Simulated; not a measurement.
# B2Os3Lu, PBE: a self-consistent calculation at fixed positions

Program: an electronic-structure code (development build), plane waves with its own PAW datasets. The cell is a slab in vacuum. It was generated, and needn't be a real material.

## Input

Lengths are in Å, energies in eV and positions fractional. Keys for the starting density, mixing and convergence are left out.

```yaml
crystal:
  lattice:
    - [5.54218, 0.0, 0.0]
    - [-2.855511, 5.669575, 0.0]
    - [0.0, 0.0, 14.499907]
  atoms:
    - { symbol: B, position: [0.832005, 0.596228, 0.139548] }
    - { symbol: B, position: [0.422695, 0.813885, 0.094702] }
    - { symbol: Os, position: [0.036808, 0.572168, 0.039095] }
    - { symbol: Os, position: [0.576097, 0.180969, 0.12407] }
    - { symbol: Os, position: [0.521647, 0.551434, 0.035287] }
    - { symbol: Lu, position: [0.022364, 0.073561, 0.028015] }
kpoints:
  mp_grid: { grid: [4, 3, 1], shift: [0.0, 0.5, 0.0] }
magnetization:
  spin_polarized: false
scf:
  occupations: { method: fermi_dirac }
  lower_state_search: "off"
hamiltonian:
  pseudopotentials: { kind: paw }
  xc: pbe
basis:
  ecutwfc: 420
```

## Result

- Free energy: -49188.4738 eV per cell, -8198.0790 eV per atom (its zero depends on the PAW datasets)
- Energy extrapolated to zero smearing: -49188.3412 eV per cell
- Valence electrons: 79
- k-points at the start of the run: 7
- Spin: not polarised

Electrons near each atom are the smooth valence density's integral over a sphere (radii in Å: B 1.15, Os 1.40, Lu 1.40). The spheres may overlap, only waves up to 11 Å⁻¹ are summed, and the values aren't ionic charges.

| Atom | Electrons |
|---|---|
| B 1 | 2.90 |
| B 2 | 2.81 |
| Os 3 | 14.94 |
| Os 4 | 14.59 |
| Os 5 | 14.72 |
| Lu 6 | 22.64 |

Long-wave Fourier components of the smooth valence density, as its integral over the cell times exp(-iG·r), in electrons:

| h k l | d, Å | Re | Im |
|---|---|---|---|
| 0 0 1 | 14.500 | 69.7 | -26.3 |
| 0 0 2 | 7.250 | 47.9 | -40.4 |
| 0 1 0 | 5.670 | -0.91 | -8.16 |
| 0 1 1 | 5.280 | -6.88 | -6.29 |
| 0 1 -1 | 5.280 | 4.26 | -4.95 |
| 1 -1 0 | 5.008 | 8.33 | -2.42 |
| 1 0 0 | 4.950 | 8.24 | 2.62 |
| 0 0 3 | 4.833 | 26.4 | -39.5 |
| 1 -1 1 | 4.734 | 6.00 | 4.85 |
| 1 -1 -1 | 4.734 | 16.3 | -4.18 |
| 1 0 1 | 4.684 | 15.0 | 4.62 |
| 1 0 -1 | 4.684 | 6.99 | -3.67 |
| 0 1 2 | 4.466 | -9.28 | -0.49 |
| 0 1 -2 | 4.466 | 5.04 | 0.45 |

This state isn't known to be the ground state.
